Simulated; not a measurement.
# Rh8Sn4V3, PBE: a self-consistent calculation at fixed positions

Program: an electronic-structure code (development build), plane waves with its own PAW datasets. The cell is a crystal's, with a point defect. It was generated, and needn't be a real material.

## Input

Lengths are in Å, energies in eV and positions fractional. Keys for the starting density, mixing and convergence are left out.

```yaml
crystal:
  lattice:
    - [5.939198, -0.056592, 0.033032]
    - [-0.056592, 5.734124, 0.192106]
    - [0.041921, 0.243802, 7.328366]
  atoms:
    - { symbol: Rh, position: [0.996674, 0.523455, 0.022387] }
    - { symbol: Rh, position: [0.016031, 0.490945, 0.514868] }
    - { symbol: Rh, position: [0.522929, 0.996874, 0.959392] }
    - { symbol: Rh, position: [0.459788, 0.001067, 0.514135] }
    - { symbol: Sn, position: [0.313797, 0.256582, 0.261274] }
    - { symbol: Sn, position: [0.261522, 0.76139, 0.748201] }
    - { symbol: Sn, position: [0.696033, 0.743523, 0.28166] }
    - { symbol: Sn, position: [0.702817, 0.257415, 0.756476] }
    - { symbol: V, position: [0.276252, 0.220596, 0.717898] }
    - { symbol: V, position: [0.256013, 0.735819, 0.261943] }
    - { symbol: V, position: [0.770713, 0.241107, 0.221891] }
    - { symbol: Rh, position: [0.058494, 0.98507, 0.022011] }
    - { symbol: Rh, position: [0.480783, 0.470954, 0.475445] }
    - { symbol: Rh, position: [0.509025, 0.529386, 0.979046] }
    - { symbol: Rh, position: [0.950898, 0.947269, 0.534488] }
kpoints:
  mp_grid: { grid: [3, 3, 3], shift: [0.5, 0.5, 0.0] }
magnetization:
  spin_polarized: false
scf:
  occupations: { method: fermi_dirac }
  lower_state_search: "off"
hamiltonian:
  pseudopotentials: { kind: paw }
  xc: pbe
basis:
  ecutwfc: 420
```

## Result

- Free energy: -84056.2721 eV per cell, -5603.7515 eV per atom (its zero depends on the PAW datasets)
- Energy extrapolated to zero smearing: -84056.0227 eV per cell
- Valence electrons: 231
- k-points at the start of the run: 14
- Spin: not polarised

Electrons near each atom are the smooth valence density's integral over a sphere (radii in Å: Rh 1.40, Sn 1.40, V 1.40). The spheres may overlap, only waves up to 11 Å⁻¹ are summed, and the values aren't ionic charges.

| Atom | Electrons |
|---|---|
| Rh 1 | 16.19 |
| Rh 2 | 16.25 |
| Rh 3 | 16.54 |
| Rh 4 | 16.72 |
| Sn 5 | 12.73 |
| Sn 6 | 12.71 |
| Sn 7 | 12.62 |
| Sn 8 | 12.69 |
| V 9 | 12.54 |
| V 10 | 12.30 |
| V 11 | 12.05 |
| Rh 12 | 16.23 |
| Rh 13 | 16.84 |
| Rh 14 | 16.36 |
| Rh 15 | 16.18 |

Long-wave Fourier components of the smooth valence density, as its integral over the cell times exp(-iG·r), in electrons:

| h k l | d, Å | Re | Im |
|---|---|---|---|
| 0 0 1 | 7.316 | -4.43 | -6.14 |
| 1 0 0 | 5.938 | -14.8 | -16.1 |
| 0 1 0 | 5.724 | 0.84 | -3.31 |
| 0 1 1 | 4.662 | 9.34 | 12.6 |
| 1 0 1 | 4.638 | 9.75 | 1.57 |
| 1 0 -1 | 4.583 | -7.07 | 7.20 |
| 0 1 -1 | 4.368 | -8.12 | -7.28 |
| 1 -1 0 | 4.163 | -11.4 | -11.1 |
| 1 1 0 | 4.080 | 7.71 | 6.96 |
| 1 -1 -1 | 3.682 | -13.4 | 10.4 |
| 0 0 2 | 3.658 | 29.8 | -3.43 |
| 1 1 1 | 3.652 | 6.54 | -6.83 |
| 1 -1 1 | 3.557 | 0.61 | -12.7 |
| 1 1 -1 | 3.482 | 9.15 | -14.9 |

This state isn't known to be the ground state.
